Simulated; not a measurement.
# Ti2O4H4, LDA +U: a self-consistent calculation at fixed positions

Program: an electronic-structure code (development build), plane waves with its own PAW datasets. The cell is a known structure type with other elements put in, at an estimated volume. It was generated, and needn't be a real material.

## Input

Lengths are in Å, energies in eV and positions fractional. Keys for the starting density, mixing and convergence are left out.

```yaml
crystal:
  lattice:
    - [1.5648888, 2.71047662, 0.0]
    - [-6.25957327, 0.0, 0.0]
    - [0.0, 0.0, 4.73990691]
  atoms:
    - { symbol: Ti, position: [0.0, 0.0, 0.0] }
    - { symbol: Ti, position: [0.0, 0.5, 0.0] }
    - { symbol: O, position: [0.66667, 0.16667, 0.2203] }
    - { symbol: O, position: [0.66667, 0.66667, 0.2203] }
    - { symbol: O, position: [0.33333, 0.33333, 0.7797] }
    - { symbol: O, position: [0.33333, 0.83333, 0.7797] }
    - { symbol: H, position: [0.66667, 0.16667, 0.413] }
    - { symbol: H, position: [0.66667, 0.66667, 0.413] }
    - { symbol: H, position: [0.33333, 0.33333, 0.587] }
    - { symbol: H, position: [0.33333, 0.83333, 0.587] }
kpoints:
  mp_grid: { grid: [7, 4, 4], shift: [0.5, 0.0, 0.5] }
magnetization:
  spin_polarized: true
  magnetic_field: -143.89
scf:
  occupations: { method: cold, width: 0.0202 }
hamiltonian:
  pseudopotentials: { kind: paw }
  xc: lda
  hubbard:
    projectors: all-electron-ortho-atomic
    sites: [{ species: Ti, l: d, u_eff: 6.92 }]
basis:
  ecutwfc: 420
```

## Result

- Free energy: -7181.3173 eV per cell, -718.1317 eV per atom (its zero depends on the PAW datasets)
- Energy extrapolated to zero smearing: -7181.3173 eV per cell
- Valence electrons: 52
- k-points at the start of the run: 56 (the crystal's symmetry wasn't imposed)
- Spin: collinear
- Total spin moment of the cell: about -4.0 μB

Electrons near each atom are the smooth valence density's integral over a sphere (radii in Å: Ti 1.40, O 0.95, H 0.66). The spheres may overlap, only waves up to 11 Å⁻¹ are summed, and the values aren't ionic charges. The spin moments are the program's own, from other spheres that don't overlap.

| Atom | Electrons | Spin moment, μB |
|---|---|---|
| Ti 1 | 11.49 | -1.33 |
| Ti 2 | 11.49 | -1.33 |
| O 3 | 6.00 | 0.00 |
| O 4 | 6.00 | 0.00 |
| O 5 | 6.00 | 0.00 |
| O 6 | 6.00 | 0.00 |
| H 7 | 1.21 | -0.01 |
| H 8 | 1.21 | -0.01 |
| H 9 | 1.21 | -0.01 |
| H 10 | 1.21 | -0.01 |

Long-wave Fourier components of the smooth valence density, as its integral over the cell times exp(-iG·r), in electrons:

| h k l | d, Å | Re | Im |
|---|---|---|---|
| 0 0 1 | 4.740 | 20.7 | 0.00 |
| 0 2 0 | 2.711 | 4.47 | 0.00 |
| 1 0 0 | 2.711 | 4.32 | 0.00 |
| 1 -2 0 | 2.711 | 4.32 | 0.00 |
| 0 0 2 | 2.370 | -1.65 | 0.00 |
| 0 2 1 | 2.353 | -1.98 | 0.00 |
| 0 2 -1 | 2.353 | 24.7 | 0.00 |
| 1 0 1 | 2.353 | 24.7 | 0.00 |
| 1 0 -1 | 2.353 | -2.29 | 0.00 |
| 1 -2 1 | 2.353 | -2.29 | 0.00 |
| 1 -2 -1 | 2.353 | 24.7 | 0.00 |
| 0 2 2 | 1.784 | 10.9 | 0.00 |
| 0 2 -2 | 1.784 | 15.0 | 0.00 |
| 1 0 2 | 1.784 | 15.3 | 0.00 |

A later search on this cell and these settings reached a lower state, so the state above isn't the ground state.
